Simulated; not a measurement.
# Pt2LaS3, PBEsol: a self-consistent calculation at fixed positions

Program: an electronic-structure code (development build), plane waves with its own PAW datasets. The cell is a known structure type with other elements put in, then strained and with its atoms displaced. It was generated, and needn't be a real material.

## Input

Lengths are in Å, energies in eV and positions fractional. Keys for the starting density, mixing and convergence are left out.

```yaml
crystal:
  lattice:
    - [5.749519, -0.001968, 0.008789]
    - [-2.876464, 5.021783, -0.034852]
    - [0.006744, -0.026987, 4.498428]
  atoms:
    - { symbol: Pt, position: [0.365345, 0.666626, 0.014385] }
    - { symbol: Pt, position: [0.673143, 0.340762, 0.962544] }
    - { symbol: La, position: [0.976114, 0.985493, 0.990802] }
    - { symbol: S, position: [0.564105, 0.019614, 0.495522] }
    - { symbol: S, position: [0.48297, 0.462599, 0.471538] }
    - { symbol: S, position: [0.981309, 0.432506, 0.510165] }
kpoints:
  mp_grid: { grid: [4, 4, 4], shift: [0.0, 0.0, 0.5] }
magnetization:
  spin_polarized: false
scf:
  occupations: { method: fermi_dirac }
  lower_state_search: "off"
hamiltonian:
  pseudopotentials: { kind: paw }
  xc: pbesol
basis:
  ecutwfc: 420
```

## Result

- Free energy: -33584.4317 eV per cell, -5597.4053 eV per atom (its zero depends on the PAW datasets)
- Energy extrapolated to zero smearing: -33584.3797 eV per cell
- Valence electrons: 65
- k-points at the start of the run: 32
- Spin: not polarised

Electrons near each atom are the smooth valence density's integral over a sphere (radii in Å: Pt 1.40, La 1.40, S 1.32). The spheres may overlap, only waves up to 11 Å⁻¹ are summed, and the values aren't ionic charges.

| Atom | Electrons |
|---|---|
| Pt 1 | 16.75 |
| Pt 2 | 16.81 |
| La 3 | 8.06 |
| S 4 | 5.13 |
| S 5 | 5.10 |
| S 6 | 5.13 |

Long-wave Fourier components of the smooth valence density, as its integral over the cell times exp(-iG·r), in electrons:

| h k l | d, Å | Re | Im |
|---|---|---|---|
| 0 1 0 | 5.021 | -12.3 | -2.34 |
| 1 -1 0 | 4.991 | -8.97 | 3.67 |
| 1 0 0 | 4.988 | -13.8 | 4.88 |
| 0 0 1 | 4.498 | 22.4 | 1.83 |
| 0 1 -1 | 3.370 | -8.05 | 3.73 |
| 1 -1 1 | 3.356 | 1.32 | -1.28 |
| 1 0 -1 | 3.346 | -2.49 | 0.42 |
| 1 0 1 | 3.335 | -9.21 | 1.41 |
| 0 1 1 | 3.330 | -1.69 | 2.83 |
| 1 -1 -1 | 3.327 | -5.31 | 1.48 |
| 1 -2 0 | 2.893 | 21.4 | -1.87 |
| 1 1 0 | 2.892 | 22.0 | -1.42 |
| 2 -1 0 | 2.875 | 20.4 | -4.57 |
| 0 2 0 | 2.510 | -1.19 | 2.43 |

This state isn't known to be the ground state.
